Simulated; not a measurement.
# CdNi3N, a composed functional: a self-consistent calculation at fixed positions

Program: an electronic-structure code (development build), plane waves with its own PAW datasets. The cell is strained, with displaced atoms. It was generated, and needn't be a real material.

## Input

Lengths are in Å, energies in eV and positions fractional. Keys for the starting density, mixing and convergence are left out.

```yaml
crystal:
  lattice:
    - [3.867862, -0.024975, 0.021613]
    - [-0.024975, 3.79949, -0.045947]
    - [0.021613, -0.045947, 3.887116]
  atoms:
    - { symbol: Cd, position: [0.015432, 0.001698, 0.063315] }
    - { symbol: Ni, position: [0.942184, 0.494702, 0.541991], spin: 2.0 }
    - { symbol: Ni, position: [0.513639, 0.984235, 0.487302], spin: 2.0 }
    - { symbol: Ni, position: [0.466335, 0.46415, 0.004249], spin: 2.0 }
    - { symbol: "N", position: [0.508549, 0.537317, 0.488342] }
kpoints:
  mp_grid: { grid: [5, 5, 5], shift: [0, 0, 0] }
magnetization:
  spin_polarized: true
scf:
  occupations: { method: fermi_dirac }
hamiltonian:
  pseudopotentials: { kind: paw }
  xc: { exchange: pbe, correlation: pbe, exx: { coeff: 0.114 } }
basis:
  ecutwfc: 420
```

## Result

- Free energy: -26155.5381 eV per cell, -5231.1076 eV per atom (its zero depends on the PAW datasets)
- Energy extrapolated to zero smearing: -26155.5172 eV per cell
- Valence electrons: 79
- k-points at the start of the run: 63
- Spin: collinear, with every site's spin moment under 0.01 μB

Electrons near each atom are the smooth valence density's integral over a sphere (radii in Å: Cd 1.40, Ni 1.38, N 1.02). The spheres may overlap, only waves up to 11 Å⁻¹ are summed, and the values aren't ionic charges.

| Atom | Electrons |
|---|---|
| Cd 1 | 19.02 |
| Ni 2 | 18.36 |
| Ni 3 | 18.48 |
| Ni 4 | 18.09 |
| N 5 | 5.24 |

Long-wave Fourier components of the smooth valence density, as its integral over the cell times exp(-iG·r), in electrons:

| h k l | d, Å | Re | Im |
|---|---|---|---|
| 0 0 1 | 3.886 | -4.04 | -3.99 |
| 1 0 0 | 3.867 | -4.09 | 2.21 |
| 0 1 0 | 3.798 | -3.01 | -1.64 |
| 1 0 1 | 2.756 | 1.37 | -9.76 |
| 0 1 -1 | 2.749 | 1.37 | 4.10 |
| 1 -1 0 | 2.728 | 3.40 | -2.52 |
| 1 0 -1 | 2.726 | 4.64 | -9.57 |
| 1 1 0 | 2.693 | 2.10 | -1.95 |
| 0 1 1 | 2.685 | 1.52 | -13.2 |
| 1 -1 1 | 2.259 | 41.5 | -6.47 |
| 1 1 -1 | 2.223 | 38.2 | 15.2 |
| 1 -1 -1 | 2.207 | 39.1 | 6.43 |
| 1 1 1 | 2.204 | 39.6 | 2.65 |
| 0 0 2 | 1.943 | 37.4 | -10.1 |

This state isn't known to be the ground state.
